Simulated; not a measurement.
# HfGe6Fe6, BLYP: a self-consistent calculation at fixed positions

Program: an electronic-structure code (development build), plane waves with its own PAW datasets. The cell matches entry 1008889 of the Crystallography Open Database, at 1.013 times its volume per atom.

## Input

Lengths are in Å, energies in eV and positions fractional. Keys for the starting density, mixing and convergence are left out.

```yaml
crystal:
  lattice:
    - [5.04709139, 0.0, 0.0]
    - [-2.52354569, 4.37091171, 0.0]
    - [0.0, 0.0, 8.05013587]
  atoms:
    - { symbol: Hf, position: [0.0, 0.0, 0.0] }
    - { symbol: Ge, position: [0.3333, 0.6667, 0.5] }
    - { symbol: Ge, position: [0.6666, 0.3333, 0.5] }
    - { symbol: Ge, position: [0.3333, 0.6667, 0.0] }
    - { symbol: Ge, position: [0.6666, 0.3333, 0.0] }
    - { symbol: Ge, position: [0.0, 0.0, 0.341] }
    - { symbol: Ge, position: [0.0, 0.0, 0.659] }
    - { symbol: Fe, position: [0.5, 0.0, 0.248] }
    - { symbol: Fe, position: [0.5, 0.5, 0.248] }
    - { symbol: Fe, position: [0.0, 0.5, 0.248] }
    - { symbol: Fe, position: [0.0, 0.5, 0.752] }
    - { symbol: Fe, position: [0.5, 0.5, 0.752] }
    - { symbol: Fe, position: [0.5, 0.0, 0.752] }
kpoints:
  mp_grid: { grid: [4, 4, 3], shift: [0.0, 0.0, 0.5] }
magnetization:
  spin_polarized: false
scf:
  occupations: { method: cold, width: 0.1676 }
  lower_state_search: "off"
hamiltonian:
  pseudopotentials: { kind: paw }
  xc: blyp
basis:
  ecutwfc: 420
```

## Result

- Free energy: -68504.3054 eV per cell, -5269.5620 eV per atom (its zero depends on the PAW datasets)
- Energy extrapolated to zero smearing: -68504.2983 eV per cell
- Valence electrons: 206
- k-points at the start of the run: 14
- Spin: not polarised

Electrons near each atom are the smooth valence density's integral over a sphere (radii in Å: Hf 1.40, Ge 1.40, Fe 1.40). The spheres may overlap, only waves up to 11 Å⁻¹ are summed, and the values aren't ionic charges.

| Atom | Electrons |
|---|---|
| Hf 1 | 23.93 |
| Ge 2 | 13.27 |
| Ge 3 | 13.27 |
| Ge 4 | 13.44 |
| Ge 5 | 13.44 |
| Ge 6 | 13.17 |
| Ge 7 | 13.17 |
| Fe 8 | 16.17 |
| Fe 9 | 16.18 |
| Fe 10 | 16.18 |
| Fe 11 | 16.18 |
| Fe 12 | 16.18 |
| Fe 13 | 16.17 |

Long-wave Fourier components of the smooth valence density, as its integral over the cell times exp(-iG·r), in electrons:

| h k l | d, Å | Re | Im |
|---|---|---|---|
| 0 0 1 | 8.050 | 11.2 | 0.00 |
| 0 1 0 | 4.371 | -6.07 | 0.00 |
| 1 0 0 | 4.371 | -6.08 | -0.01 |
| 1 -1 0 | 4.371 | -6.08 | -0.01 |
| 0 0 2 | 4.025 | -23.4 | 0.00 |
| 0 1 1 | 3.841 | 7.73 | 0.00 |
| 0 1 -1 | 3.841 | 7.73 | 0.00 |
| 1 0 1 | 3.841 | 7.73 | 0.00 |
| 1 0 -1 | 3.841 | 7.73 | 0.00 |
| 1 -1 1 | 3.841 | 7.73 | 0.00 |
| 1 -1 -1 | 3.841 | 7.73 | 0.00 |
| 0 1 2 | 2.961 | 12.8 | 0.00 |
| 0 1 -2 | 2.961 | 12.8 | 0.00 |
| 1 0 2 | 2.961 | 12.8 | -0.01 |

This state isn't known to be the ground state.
